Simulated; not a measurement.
# Ge2S4K4, a composed functional: a self-consistent calculation at fixed positions

Program: an electronic-structure code (development build), plane waves with its own PAW datasets. The cell is a known structure type with other elements put in, at an estimated volume. It was generated, and needn't be a real material.

## Input

Lengths are in Å, energies in eV and positions fractional. Keys for the starting density, mixing and convergence are left out.

```yaml
crystal:
  lattice:
    - [0.0, 0.0, 6.195276]
    - [6.950259, 0.0, 0.0]
    - [3.47513, 6.334642, -3.097638]
  atoms:
    - { symbol: Ge, position: [0.25, 0.0, 0.0] }
    - { symbol: Ge, position: [0.75, 0.0, 0.0] }
    - { symbol: S, position: [0.8965, 0.2988, 0.793] }
    - { symbol: S, position: [0.1035, 0.7012, 0.207] }
    - { symbol: S, position: [0.6035, 0.0918, 0.207] }
    - { symbol: S, position: [0.3965, 0.9082, 0.793] }
    - { symbol: K, position: [0.1478, 0.1972, 0.2956] }
    - { symbol: K, position: [0.8522, 0.8028, 0.7044] }
    - { symbol: K, position: [0.3522, 0.4928, 0.7044] }
    - { symbol: K, position: [0.6478, 0.5072, 0.2956] }
kpoints:
  mp_grid: { grid: [2, 2, 2], shift: [0, 0, 0] }
magnetization:
  spin_polarized: false
scf:
  occupations: { method: fermi_dirac }
hamiltonian:
  pseudopotentials: { kind: paw }
  xc:
    exchange: pbe
    correlation: pbe
    exx: [{ coeff: 0.327, omega: 0.492 }, { coeff: 0.059 }]
basis:
  ecutwfc: 420
```

## Result

The hybrid ran on the mesh above. Its free energy and density were then corrected to a 3×3×3 mesh, by adding the change that a PBE run showed between the two meshes.

- Free energy: -18364.7911 eV per cell, -1836.4791 eV per atom (its zero depends on the PAW datasets)
- Valence electrons: 88
- k-points at the start of the run: 5
- Spin: not polarised

Electrons near each atom are the smooth valence density's integral over a sphere (radii in Å: Ge 1.40, S 1.32, K 1.40). The spheres may overlap, only waves up to 11 Å⁻¹ are summed, and the values aren't ionic charges.

| Atom | Electrons |
|---|---|
| Ge 1 | 12.92 |
| Ge 2 | 12.92 |
| S 3 | 5.38 |
| S 4 | 5.38 |
| S 5 | 5.38 |
| S 6 | 5.38 |
| K 7 | 7.84 |
| K 8 | 7.84 |
| K 9 | 7.84 |
| K 10 | 7.84 |

Long-wave Fourier components of the smooth valence density, as its integral over the cell times exp(-iG·r), in electrons:

| h k l | d, Å | Re | Im |
|---|---|---|---|
| 0 0 1 | 6.335 | 22.1 | 0.00 |
| 0 1 0 | 6.093 | 20.3 | 0.00 |
| 0 1 1 | 6.093 | 20.3 | 0.00 |
| 1 1 1 | 3.735 | -5.56 | 0.00 |
| 1 -1 -2 | 3.735 | -5.56 | 0.00 |
| 1 1 -1 | 3.735 | 5.56 | 0.00 |
| 1 -1 0 | 3.735 | 5.56 | 0.00 |
| 0 1 2 | 3.609 | 31.5 | 0.00 |
| 0 1 -1 | 3.609 | 31.5 | 0.00 |
| 0 2 1 | 3.475 | 1.79 | 0.00 |
| 0 0 2 | 3.167 | -8.06 | 0.00 |
| 2 0 -1 | 3.098 | 12.5 | 0.00 |
| 0 2 0 | 3.047 | 19.2 | 0.00 |
| 0 2 2 | 3.047 | 19.2 | 0.00 |

This state isn't known to be the ground state.
